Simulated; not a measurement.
# Fe6Cl6O6, PBE: a self-consistent calculation at fixed positions

Program: an electronic-structure code (development build), plane waves with its own PAW datasets. The cell is a slab in vacuum. It was generated, and needn't be a real material.

## Input

Lengths are in Å, energies in eV and positions fractional. Keys for the starting density, mixing and convergence are left out.

```yaml
crystal:
  lattice:
    - [3.700022, 0.0, 0.0]
    - [0.082058, 7.378065, 0.0]
    - [0.0, 0.0, 17.879197]
  atoms:
    - { symbol: Fe, position: [0.019753, 0.104121, 0.048562] }
    - { symbol: Fe, position: [0.971338, 0.114339, 0.228744] }
    - { symbol: Fe, position: [0.955958, 0.103688, 0.409413] }
    - { symbol: Fe, position: [0.502936, 0.926333, 0.13907] }
    - { symbol: Fe, position: [0.506193, 0.930862, 0.322693] }
    - { symbol: Fe, position: [0.522848, 0.939166, 0.500678] }
    - { symbol: Cl, position: [0.99899, 0.327741, 0.135854] }
    - { symbol: Cl, position: [0.981959, 0.337127, 0.324701] }
    - { symbol: Cl, position: [0.968632, 0.334011, 0.50705] }
    - { symbol: Cl, position: [0.510356, 0.682676, 0.04337] }
    - { symbol: Cl, position: [0.486123, 0.724255, 0.230499] }
    - { symbol: Cl, position: [0.53971, 0.725848, 0.413453] }
    - { symbol: O, position: [0.028343, 0.927705, 0.137642] }
    - { symbol: O, position: [0.006388, 0.930375, 0.325836] }
    - { symbol: O, position: [0.995882, 0.947439, 0.512913] }
    - { symbol: O, position: [0.472733, 0.087819, 0.044051] }
    - { symbol: O, position: [0.528711, 0.124881, 0.226227] }
    - { symbol: O, position: [0.499635, 0.122611, 0.411306] }
kpoints:
  mp_grid: { grid: [5, 3, 1], shift: [0.5, 0.0, 0.0] }
magnetization:
  spin_polarized: false
scf:
  occupations: { method: fermi_dirac }
  lower_state_search: "off"
hamiltonian:
  pseudopotentials: { kind: paw }
  xc: pbe
basis:
  ecutwfc: 420
```

## Result

- Free energy: -36758.1234 eV per cell, -2042.1180 eV per atom (its zero depends on the PAW datasets)
- Energy extrapolated to zero smearing: -36757.7440 eV per cell
- Valence electrons: 174
- k-points at the start of the run: 8
- Spin: not polarised

Electrons near each atom are the smooth valence density's integral over a sphere (radii in Å: Fe 1.40, Cl 1.28, O 0.95). The spheres may overlap, only waves up to 11 Å⁻¹ are summed, and the values aren't ionic charges.

| Atom | Electrons |
|---|---|
| Fe 1 | 16.29 |
| Fe 2 | 16.68 |
| Fe 3 | 16.67 |
| Fe 4 | 16.49 |
| Fe 5 | 16.53 |
| Fe 6 | 16.15 |
| Cl 7 | 6.20 |
| Cl 8 | 6.18 |
| Cl 9 | 6.10 |
| Cl 10 | 6.09 |
| Cl 11 | 6.26 |
| Cl 12 | 6.25 |
| O 13 | 5.68 |
| O 14 | 5.70 |
| O 15 | 5.60 |
| O 16 | 5.67 |
| O 17 | 5.74 |
| O 18 | 5.69 |

Long-wave Fourier components of the smooth valence density, as the integral over the cell of the density times exp(-iG·r), in electrons:

| h k l | d, Å | Re | Im |
|---|---|---|---|
| 0 0 1 | 17.879 | -15.9 | -98.3 |
| 0 0 2 | 8.940 | 14.9 | -4.48 |
| 0 1 0 | 7.378 | 90.1 | -11.8 |
| 0 1 1 | 6.820 | -17.4 | -53.6 |
| 0 1 -1 | 6.820 | -2.69 | 48.8 |
| 0 0 3 | 5.960 | -13.1 | -28.2 |
| 0 1 2 | 5.690 | 8.70 | -3.11 |
| 0 1 -2 | 5.690 | 6.75 | 0.71 |
| 0 1 3 | 4.636 | -12.4 | -18.9 |
| 0 1 -3 | 4.636 | -4.74 | 11.8 |
| 0 0 4 | 4.470 | 9.18 | -9.10 |
| 0 1 4 | 3.823 | 8.78 | -10.1 |
| 0 1 -4 | 3.823 | -0.78 | -0.59 |
| 1 0 0 | 3.700 | -0.56 | 8.10 |

This state isn't known to be the ground state. Spin polarisation was switched off, and a magnetic state may lie much lower.
